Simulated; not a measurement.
# As4Ti4P, PBE: a self-consistent calculation at fixed positions

Program: an electronic-structure code (development build), plane waves with its own PAW datasets. The cell is a crystal's, with a point defect. It was generated, and needn't be a real material.

## Input

Lengths are in Å, energies in eV and positions fractional. Keys for the starting density, mixing and convergence are left out.

```yaml
crystal:
  lattice:
    - [1.890933, 3.275734, 0.011155]
    - [-1.878735, 3.268692, 0.004682]
    - [0.021814, 0.030812, 12.718752]
  atoms:
    - { symbol: As, position: [0.984707, 0.990854, 0.991631] }
    - { symbol: As, position: [0.922158, 0.04175, 0.515012] }
    - { symbol: As, position: [0.320578, 0.267857, 0.745745] }
    - { symbol: As, position: [0.613201, 0.68559, 0.240811] }
    - { symbol: Ti, position: [0.269441, 0.37266, 0.123482] }
    - { symbol: Ti, position: [0.64611, 0.751016, 0.60883] }
    - { symbol: Ti, position: [0.309723, 0.407968, 0.364883] }
    - { symbol: Ti, position: [0.759863, 0.626856, 0.866987] }
    - { symbol: P, position: [0.329315, 0.364566, 0.942045] }
kpoints:
  mp_grid: { grid: [6, 6, 2], shift: [0.0, 0.0, 0.0] }
magnetization:
  spin_polarized: false
scf:
  occupations: { method: gaussian, width: 0.0986 }
  lower_state_search: "off"
hamiltonian:
  pseudopotentials: { kind: paw }
  xc: pbe
total_charge: 1
basis:
  ecutwfc: 420
```

## Result

- Free energy: -30192.9798 eV per cell, -3354.7755 eV per atom (its zero depends on the PAW datasets)
- Energy extrapolated to zero smearing: -30192.9587 eV per cell
- Valence electrons: 112
- k-points at the start of the run: 40
- Spin: not polarised

Electrons near each atom are the smooth valence density's integral over a sphere (radii in Å: As 1.40, Ti 1.40, P 1.39). The spheres may overlap, only waves up to 11 Å⁻¹ are summed, and the values aren't ionic charges.

| Atom | Electrons |
|---|---|
| As 1 | 14.74 |
| As 2 | 14.32 |
| As 3 | 14.26 |
| As 4 | 14.22 |
| Ti 5 | 10.96 |
| Ti 6 | 11.01 |
| Ti 7 | 10.57 |
| Ti 8 | 11.55 |
| P 9 | 5.81 |

Long-wave Fourier components of the smooth valence density, as its integral over the cell times exp(-iG·r), in electrons:

| h k l | d, Å | Re | Im |
|---|---|---|---|
| 0 0 1 | 12.719 | 4.30 | 2.96 |
| 0 0 2 | 6.359 | 2.61 | -0.66 |
| 0 0 3 | 4.239 | -1.36 | 9.69 |
| 1 1 0 | 3.272 | -10.7 | 5.39 |
| 1 0 0 | 3.272 | -1.65 | 0.56 |
| 0 1 0 | 3.261 | -3.28 | -0.95 |
| 0 0 4 | 3.180 | 11.5 | -2.91 |
| 1 0 1 | 3.173 | 1.35 | -0.54 |
| 1 1 1 | 3.173 | -2.22 | -8.32 |
| 1 1 -1 | 3.165 | -1.92 | 8.02 |
| 1 0 -1 | 3.164 | 8.67 | -9.97 |
| 0 1 -1 | 3.159 | -9.44 | -9.15 |
| 0 1 1 | 3.159 | 0.46 | 7.82 |
| 1 0 2 | 2.916 | 28.7 | 11.0 |

This state isn't known to be the ground state.
